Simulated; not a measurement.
# Mg2Pd2, PBE: a self-consistent calculation at fixed positions

Program: an electronic-structure code (development build), plane waves with its own PAW datasets. The cell is strained, with displaced atoms. It was generated, and needn't be a real material.

## Input

Lengths are in Å, energies in eV and positions fractional. Keys for the starting density, mixing and convergence are left out.

```yaml
crystal:
  lattice:
    - [6.094234, -0.334555, -0.097514]
    - [-0.167277, 3.178806, 0.112872]
    - [-0.048757, 0.112872, 3.235056]
  atoms:
    - { symbol: Mg, position: [0.00405, 0.008822, 0.008648] }
    - { symbol: Mg, position: [0.495769, 0.007293, 0.996981] }
    - { symbol: Pd, position: [0.243824, 0.486931, 0.515226] }
    - { symbol: Pd, position: [0.750554, 0.507227, 0.482236] }
kpoints:
  mp_grid: { grid: [3, 6, 6], shift: [0.5, 0.5, 0.5] }
magnetization:
  spin_polarized: false
scf:
  occupations: { method: fermi_dirac }
  lower_state_search: "off"
hamiltonian:
  pseudopotentials: { kind: paw }
  xc: pbe
basis:
  ecutwfc: 420
```

## Result

- Free energy: -17795.9461 eV per cell, -4448.9865 eV per atom (its zero depends on the PAW datasets)
- Energy extrapolated to zero smearing: -17795.9198 eV per cell
- Valence electrons: 56
- k-points at the start of the run: 54
- Spin: not polarised

Electrons near each atom are the smooth valence density's integral over a sphere (radii in Å: Mg 1.40, Pd 1.40). The spheres may overlap, only waves up to 11 Å⁻¹ are summed, and the values aren't ionic charges.

| Atom | Electrons |
|---|---|
| Mg 1 | 9.31 |
| Mg 2 | 9.25 |
| Pd 3 | 17.37 |
| Pd 4 | 17.34 |

Long-wave Fourier components of the smooth valence density, as its integral over the cell times exp(-iG·r), in electrons:

| h k l | d, Å | Re | Im |
|---|---|---|---|
| 1 0 0 | 6.067 | 0.68 | -0.45 |
| 0 0 1 | 3.228 | -9.84 | -0.46 |
| 0 1 0 | 3.159 | -9.69 | -1.20 |
| 2 0 0 | 3.033 | -9.21 | -0.82 |
| 1 -1 0 | 2.932 | 1.00 | -0.30 |
| 1 0 -1 | 2.880 | -2.83 | 0.12 |
| 1 0 1 | 2.820 | 1.83 | -0.82 |
| 1 1 0 | 2.688 | -1.82 | -0.48 |
| 0 1 1 | 2.339 | 30.7 | -0.38 |
| 2 -1 0 | 2.314 | 30.5 | 0.95 |
| 1 -1 -1 | 2.257 | 1.05 | 0.18 |
| 2 0 -1 | 2.239 | 29.3 | 0.70 |
| 0 1 -1 | 2.185 | 28.5 | -0.23 |
| 2 0 1 | 2.183 | 28.7 | 0.52 |

This state isn't known to be the ground state.
